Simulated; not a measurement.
# Si4Hf4, PBEsol: a self-consistent calculation at fixed positions

Program: an electronic-structure code (development build), plane waves with its own PAW datasets. The cell is strained, with displaced atoms. It was generated, and needn't be a real material.

## Input

Lengths are in Å, energies in eV and positions fractional. Keys for the starting density, mixing and convergence are left out.

```yaml
crystal:
  lattice:
    - [6.898792, -0.044059, -0.042565]
    - [-0.024124, 3.759482, 0.008463]
    - [-0.032271, 0.011719, 5.226447]
  atoms:
    - { symbol: Si, position: [0.039924, 0.243382, 0.630891] }
    - { symbol: Si, position: [0.459062, 0.76061, 0.129988] }
    - { symbol: Si, position: [0.542486, 0.247714, 0.864374] }
    - { symbol: Si, position: [0.947559, 0.750949, 0.361702] }
    - { symbol: Hf, position: [0.177824, 0.242678, 0.131374] }
    - { symbol: Hf, position: [0.322527, 0.732802, 0.620636] }
    - { symbol: Hf, position: [0.677673, 0.243361, 0.367571] }
    - { symbol: Hf, position: [0.818407, 0.753924, 0.885466] }
kpoints:
  mp_grid: { grid: [3, 5, 4], shift: [0.5, 0.5, 0.5] }
magnetization:
  spin_polarized: false
scf:
  occupations: { method: fermi_dirac }
  lower_state_search: "off"
hamiltonian:
  pseudopotentials: { kind: paw }
  xc: pbesol
basis:
  ecutwfc: 420
```

## Result

- Free energy: -64885.0448 eV per cell, -8110.6306 eV per atom (its zero depends on the PAW datasets)
- Energy extrapolated to zero smearing: -64885.0033 eV per cell
- Valence electrons: 120
- k-points at the start of the run: 30
- Spin: not polarised

Electrons near each atom are the smooth valence density's integral over a sphere (radii in Å: Si 1.40, Hf 1.40). The spheres may overlap, only waves up to 11 Å⁻¹ are summed, and the values aren't ionic charges.

| Atom | Electrons |
|---|---|
| Si 1 | 3.79 |
| Si 2 | 3.87 |
| Si 3 | 3.85 |
| Si 4 | 3.85 |
| Hf 5 | 24.10 |
| Hf 6 | 24.11 |
| Hf 7 | 24.17 |
| Hf 8 | 24.15 |

Long-wave Fourier components of the smooth valence density, as its integral over the cell times exp(-iG·r), in electrons:

| h k l | d, Å | Re | Im |
|---|---|---|---|
| 1 0 0 | 6.898 | -0.64 | 0.53 |
| 0 0 1 | 5.226 | 0.74 | -2.90 |
| 1 0 -1 | 4.191 | 19.5 | 3.04 |
| 1 0 1 | 4.141 | 20.6 | 1.83 |
| 0 1 0 | 3.759 | 0.34 | -0.08 |
| 2 0 0 | 3.449 | -42.1 | -0.37 |
| 1 -1 0 | 3.319 | 1.44 | 2.52 |
| 1 1 0 | 3.283 | 0.68 | 1.71 |
| 0 1 1 | 3.058 | -44.3 | -1.65 |
| 0 1 -1 | 3.045 | 47.8 | 2.72 |
| 2 0 -1 | 2.895 | 35.0 | -1.19 |
| 2 0 1 | 2.862 | -36.3 | 0.81 |
| 1 -1 -1 | 2.814 | 43.4 | -2.91 |
| 1 -1 1 | 2.789 | 39.4 | -1.99 |

This state isn't known to be the ground state.
